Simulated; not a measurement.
# O8Os4, a composed functional: a self-consistent calculation at fixed positions

Program: an electronic-structure code (development build), plane waves with its own PAW datasets. The cell is a slab in vacuum. It was generated, and needn't be a real material.

## Input

Lengths are in Å, energies in eV and positions fractional. Keys for the starting density, mixing and convergence are left out.

```yaml
crystal:
  lattice:
    - [4.560806, 0.0, 0.0]
    - [-0.028806, 3.224789, 0.0]
    - [0.0, 0.0, 18.564278]
  atoms:
    - { symbol: O, position: [0.307921, 0.993525, 0.100295] }
    - { symbol: O, position: [0.303995, 0.010969, 0.345777] }
    - { symbol: O, position: [0.813467, 0.495665, 0.069019] }
    - { symbol: O, position: [0.813093, 0.518852, 0.315723] }
    - { symbol: O, position: [0.692173, 0.015297, 0.193198] }
    - { symbol: O, position: [0.674636, 0.029235, 0.438844] }
    - { symbol: O, position: [0.189985, 0.511612, 0.222468] }
    - { symbol: O, position: [0.171479, 0.526197, 0.470689] }
    - { symbol: Os, position: [0.999319, 0.990771, 0.021602] }
    - { symbol: Os, position: [0.988752, 0.009184, 0.270657] }
    - { symbol: Os, position: [0.503216, 0.51411, 0.147522] }
    - { symbol: Os, position: [0.489393, 0.533536, 0.392642] }
kpoints:
  mp_grid: { grid: [4, 6, 1], shift: [0.5, 0.0, 0.0] }
magnetization:
  spin_polarized: false
scf:
  occupations: { method: fermi_dirac }
  lower_state_search: "off"
hamiltonian:
  pseudopotentials: { kind: paw }
  xc: { exchange: b88, correlation: pbe }
basis:
  ecutwfc: 420
```

## Result

- Free energy: -50225.7557 eV per cell, -4185.4796 eV per atom (its zero depends on the PAW datasets)
- Energy extrapolated to zero smearing: -50225.5955 eV per cell
- Valence electrons: 112
- k-points at the start of the run: 12
- Spin: not polarised

Electrons near each atom are the smooth valence density's integral over a sphere (radii in Å: O 0.95, Os 1.40). The spheres may overlap, only waves up to 11 Å⁻¹ are summed, and the values aren't ionic charges.

| Atom | Electrons |
|---|---|
| O 1 | 5.69 |
| O 2 | 5.75 |
| O 3 | 5.67 |
| O 4 | 5.76 |
| O 5 | 5.76 |
| O 6 | 5.55 |
| O 7 | 5.72 |
| O 8 | 5.31 |
| Os 9 | 14.68 |
| Os 10 | 15.29 |
| Os 11 | 15.20 |
| Os 12 | 15.04 |

Long-wave Fourier components of the smooth valence density, as its integral over the cell times exp(-iG·r), in electrons:

| h k l | d, Å | Re | Im |
|---|---|---|---|
| 0 0 1 | 18.564 | 6.79 | -71.2 |
| 0 0 2 | 9.282 | -1.61 | -0.01 |
| 0 0 3 | 6.188 | 6.54 | -20.5 |
| 0 0 4 | 4.641 | -0.71 | -0.39 |
| 1 0 0 | 4.561 | 0.86 | 0.16 |
| 1 0 1 | 4.429 | 13.1 | 6.56 |
| 1 0 -1 | 4.429 | 11.6 | -0.61 |
| 1 0 2 | 4.093 | 1.85 | -1.25 |
| 1 0 -2 | 4.093 | 0.17 | -0.62 |
| 0 0 5 | 3.713 | 5.99 | -9.69 |
| 1 0 3 | 3.671 | 19.7 | 23.4 |
| 1 0 -3 | 3.671 | 20.1 | -18.7 |
| 1 0 4 | 3.253 | 38.7 | -20.5 |
| 1 0 -4 | 3.253 | 37.3 | 22.9 |

This state isn't known to be the ground state.
